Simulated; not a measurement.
# Cs3Se2O8H, PBE: a self-consistent calculation at fixed positions

Program: an electronic-structure code (development build), plane waves with its own PAW datasets. The cell is strained, with displaced atoms. It was generated, and needn't be a real material.

## Input

Lengths are in Å, energies in eV and positions fractional. Keys for the starting density, mixing and convergence are left out.

```yaml
crystal:
  lattice:
    - [5.329972, 3.160226, -0.022351]
    - [5.349509, -3.193562, 0.025434]
    - [3.161313, 0.048579, -7.862829]
  atoms:
    - { symbol: Cs, position: [0.001197, 0.982815, 0.0203] }
    - { symbol: Cs, position: [0.207819, 0.215765, 0.394098] }
    - { symbol: Cs, position: [0.808859, 0.800218, 0.615085] }
    - { symbol: Se, position: [0.434844, 0.420743, 0.753952] }
    - { symbol: Se, position: [0.550199, 0.566769, 0.24544] }
    - { symbol: O, position: [0.695863, 0.249642, 0.319714] }
    - { symbol: O, position: [0.720338, 0.293501, 0.705164] }
    - { symbol: O, position: [0.293507, 0.709707, 0.701014] }
    - { symbol: O, position: [0.263121, 0.684513, 0.321724] }
    - { symbol: O, position: [0.430328, 0.366811, 0.981717] }
    - { symbol: O, position: [0.633942, 0.615325, 0.02319] }
    - { symbol: O, position: [0.269933, 0.287925, 0.737179] }
    - { symbol: O, position: [0.710348, 0.708447, 0.255623] }
    - { symbol: H, position: [0.464665, 0.531321, 0.996669] }
kpoints:
  mp_grid: { grid: [4, 4, 3], shift: [0.0, 0.0, 0.5] }
magnetization:
  spin_polarized: false
scf:
  occupations: { method: fermi_dirac }
  lower_state_search: "off"
hamiltonian:
  pseudopotentials: { kind: paw }
  xc: pbe
basis:
  ecutwfc: 420
```

## Result

- Free energy: -32501.6958 eV per cell, -2321.5497 eV per atom (its zero depends on the PAW datasets)
- Energy extrapolated to zero smearing: -32501.6958 eV per cell
- Valence electrons: 108
- k-points at the start of the run: 26
- Spin: not polarised

Electrons near each atom are the smooth valence density's integral over a sphere (radii in Å: Cs 1.40, Se 1.40, O 0.95, H 0.66). The spheres may overlap, only waves up to 11 Å⁻¹ are summed, and the values aren't ionic charges.

| Atom | Electrons |
|---|---|
| Cs 1 | 6.71 |
| Cs 2 | 6.70 |
| Cs 3 | 6.70 |
| Se 4 | 18.64 |
| Se 5 | 18.07 |
| O 6 | 5.67 |
| O 7 | 5.95 |
| O 8 | 5.88 |
| O 9 | 5.89 |
| O 10 | 5.71 |
| O 11 | 5.68 |
| O 12 | 5.74 |
| O 13 | 5.76 |
| H 14 | 0.70 |

Long-wave Fourier components of the smooth valence density, as its integral over the cell times exp(-iG·r), in electrons:

| h k l | d, Å | Re | Im |
|---|---|---|---|
| 0 0 1 | 7.863 | 0.16 | -0.22 |
| 0 1 0 | 5.376 | -31.5 | -1.26 |
| 1 0 0 | 5.321 | -31.7 | -0.03 |
| 1 1 1 | 5.146 | -16.6 | -2.93 |
| 1 1 0 | 4.955 | 27.7 | 5.16 |
| 1 0 1 | 4.919 | 8.58 | 2.87 |
| 0 1 1 | 4.891 | 12.1 | 0.55 |
| 0 1 -1 | 4.091 | -19.5 | 1.01 |
| 1 0 -1 | 4.027 | -18.8 | 1.78 |
| 0 0 2 | 3.932 | -32.6 | 0.18 |
| 1 1 2 | 3.859 | -17.5 | -1.23 |
| 1 1 -1 | 3.626 | 27.3 | -0.64 |
| 1 0 2 | 3.543 | 31.1 | 0.04 |
| 0 1 2 | 3.506 | 32.4 | -0.16 |

This state isn't known to be the ground state.
